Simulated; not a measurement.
# Nb3CsO10Sr2, r2SCAN: a self-consistent calculation at fixed positions

Program: an electronic-structure code (development build), plane waves with its own PAW datasets. The cell is strained, with displaced atoms. It was generated, and needn't be a real material.

## Input

Lengths are in Å, energies in eV and positions fractional. Keys for the starting density, mixing and convergence are left out.

```yaml
crystal:
  lattice:
    - [3.8582306, -0.0301807, 0.00087326]
    - [-0.0301807, 3.96706987, -0.09349689]
    - [0.0034446, -0.36880033, 15.17500551]
  atoms:
    - { symbol: Nb, position: [0.99522779, 0.99144692, 0.28222614] }
    - { symbol: Nb, position: [0.01817557, 0.00209943, 0.71596196] }
    - { symbol: Cs, position: [0.50462741, 0.50775797, 0.49701477] }
    - { symbol: Nb, position: [0.00311218, 0.99422774, 0.99897214] }
    - { symbol: O, position: [0.00776781, 0.99484622, 0.12883126] }
    - { symbol: O, position: [0.00133255, 0.99729078, 0.87157352] }
    - { symbol: O, position: [0.99592795, 0.49387535, 0.00212911] }
    - { symbol: O, position: [0.50294727, 0.98122039, 0.00092289] }
    - { symbol: Sr, position: [0.50489586, 0.49834345, 0.1485322] }
    - { symbol: Sr, position: [0.50261913, 0.50544871, 0.85609232] }
    - { symbol: O, position: [0.01278605, 0.99964067, 0.38775329] }
    - { symbol: O, position: [0.00470205, 0.00509528, 0.61348909] }
    - { symbol: O, position: [0.00780803, 0.49986981, 0.25412268] }
    - { symbol: O, position: [0.51099637, 0.01136392, 0.25586776] }
    - { symbol: O, position: [0.98966035, 0.49315192, 0.74228013] }
    - { symbol: O, position: [0.496601, 0.00335536, 0.74028361] }
kpoints:
  mp_grid: { grid: [5, 5, 2], shift: [0.5, 0.0, 0.5] }
magnetization:
  spin_polarized: false
scf:
  occupations: { method: methfessel_paxton, width: 0.0174 }
  lower_state_search: "off"
hamiltonian:
  pseudopotentials: { kind: paw }
  xc: r2scan
basis:
  ecutwfc: 500
```

## Result

- Free energy: -32193.5017 eV per cell, -2012.0939 eV per atom (its zero depends on the PAW datasets)
- Energy extrapolated to zero smearing: -32193.5017 eV per cell
- Valence electrons: 128
- k-points at the start of the run: 25
- Spin: not polarised

Electrons near each atom are the smooth valence density's integral over a sphere (radii in Å: Nb 1.40, Cs 1.40, O 0.95, Sr 1.40). The spheres may overlap, only waves up to 11 Å⁻¹ are summed, and the values aren't ionic charges.

| Atom | Electrons |
|---|---|
| Nb 1 | 12.90 |
| Nb 2 | 13.18 |
| Cs 3 | 6.68 |
| Nb 4 | 12.29 |
| O 5 | 5.77 |
| O 6 | 5.78 |
| O 7 | 5.82 |
| O 8 | 5.88 |
| Sr 9 | 8.08 |
| Sr 10 | 8.05 |
| O 11 | 6.00 |
| O 12 | 6.08 |
| O 13 | 5.82 |
| O 14 | 5.86 |
| O 15 | 5.81 |
| O 16 | 5.86 |

Long-wave Fourier components of the smooth valence density, as the integral over the cell of the density times exp(-iG·r), in electrons:

| h k l | d, Å | Re | Im |
|---|---|---|---|
| 0 0 1 | 15.162 | 20.6 | -0.37 |
| 0 0 2 | 7.581 | -17.0 | -0.50 |
| 0 0 3 | 5.054 | 13.4 | 0.32 |
| 0 1 0 | 3.963 | 29.3 | 0.82 |
| 0 1 -1 | 3.880 | 0.73 | 0.53 |
| 1 0 0 | 3.858 | 29.1 | -0.76 |
| 0 0 4 | 3.791 | 23.7 | 2.18 |
| 0 1 1 | 3.790 | 1.64 | 1.16 |
| 1 0 -1 | 3.739 | 0.64 | 0.31 |
| 1 0 1 | 3.739 | 2.23 | 0.62 |
| 0 1 -2 | 3.583 | -5.87 | 1.45 |
| 0 1 2 | 3.445 | -6.68 | 0.94 |
| 1 0 -2 | 3.438 | -5.81 | 0.65 |
| 1 0 2 | 3.438 | -6.43 | -0.04 |

This state isn't known to be the ground state.
